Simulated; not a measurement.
# Cr2Ce2S4O2, r2SCAN: a self-consistent calculation at fixed positions

Program: an electronic-structure code (development build), plane waves with its own PAW datasets. The cell is strained, with displaced atoms. It was generated, and needn't be a real material.

## Input

Lengths are in Å, energies in eV and positions fractional. Keys for the starting density, mixing and convergence are left out.

```yaml
crystal:
  lattice:
    - [0.05945, 0.020552, 3.747328]
    - [0.029923, -8.098772, -0.043973]
    - [5.838028, -0.004304, 1.966122]
  atoms:
    - { symbol: Cr, position: [0.485045, 0.513478, 0.994297] }
    - { symbol: Cr, position: [0.993059, 0.002174, 0.968033] }
    - { symbol: Ce, position: [0.2453, 0.774916, 0.470504] }
    - { symbol: Ce, position: [0.722769, 0.185611, 0.529454] }
    - { symbol: S, position: [0.485778, 0.799661, 0.926472] }
    - { symbol: S, position: [0.496522, 0.187317, 0.086626] }
    - { symbol: O, position: [0.829054, 0.926937, 0.340258] }
    - { symbol: O, position: [0.151381, 0.041804, 0.67621] }
    - { symbol: S, position: [0.844327, 0.512437, 0.273409] }
    - { symbol: S, position: [0.16309, 0.463972, 0.72817] }
kpoints:
  mp_grid: { grid: [5, 3, 3], shift: [0.0, 0.0, 0.0] }
magnetization:
  spin_polarized: false
scf:
  occupations: { method: fermi_dirac }
  lower_state_search: standard
hamiltonian:
  pseudopotentials: { kind: paw }
  xc: r2scan
basis:
  ecutwfc: 500
```

## Result

- Free energy: -24717.1418 eV per cell, -2471.7142 eV per atom (its zero depends on the PAW datasets)
- Energy extrapolated to zero smearing: -24716.8083 eV per cell
- Valence electrons: 88
- k-points at the start of the run: 23
- Spin: not polarised

Electrons near each atom are the smooth valence density's integral over a sphere (radii in Å: Cr 1.40, Ce 1.40, S 1.32, O 0.95). The spheres may overlap, only waves up to 11 Å⁻¹ are summed, and the values aren't ionic charges.

| Atom | Electrons |
|---|---|
| Cr 1 | 13.26 |
| Cr 2 | 13.94 |
| Ce 3 | 9.24 |
| Ce 4 | 9.25 |
| S 5 | 5.42 |
| S 6 | 5.37 |
| O 7 | 5.70 |
| O 8 | 5.83 |
| S 9 | 5.37 |
| S 10 | 5.38 |

Long-wave Fourier components of the smooth valence density, as the integral over the cell of the density times exp(-iG·r), in electrons:

| h k l | d, Å | Re | Im |
|---|---|---|---|
| 0 1 0 | 8.098 | 9.48 | 2.07 |
| 0 0 1 | 5.806 | 8.56 | 2.77 |
| 0 1 1 | 4.733 | -2.06 | 2.57 |
| 0 1 -1 | 4.704 | -8.80 | -2.61 |
| 0 2 0 | 4.049 | 19.8 | -2.82 |
| 1 0 1 | 3.599 | 2.52 | 0.79 |
| 1 0 0 | 3.532 | 1.37 | -0.70 |
| 0 2 1 | 3.331 | 22.3 | 2.42 |
| 0 2 -1 | 3.311 | 16.9 | -4.71 |
| 1 -1 1 | 3.299 | 20.2 | 4.95 |
| 1 1 1 | 3.278 | 13.7 | 1.03 |
| 1 -1 0 | 3.252 | 12.1 | 2.52 |
| 1 1 0 | 3.223 | 24.8 | 2.49 |
| 0 0 2 | 2.903 | 19.0 | 4.60 |

This state isn't known to be the ground state. Spin polarisation was switched off, and a magnetic state may lie much lower.
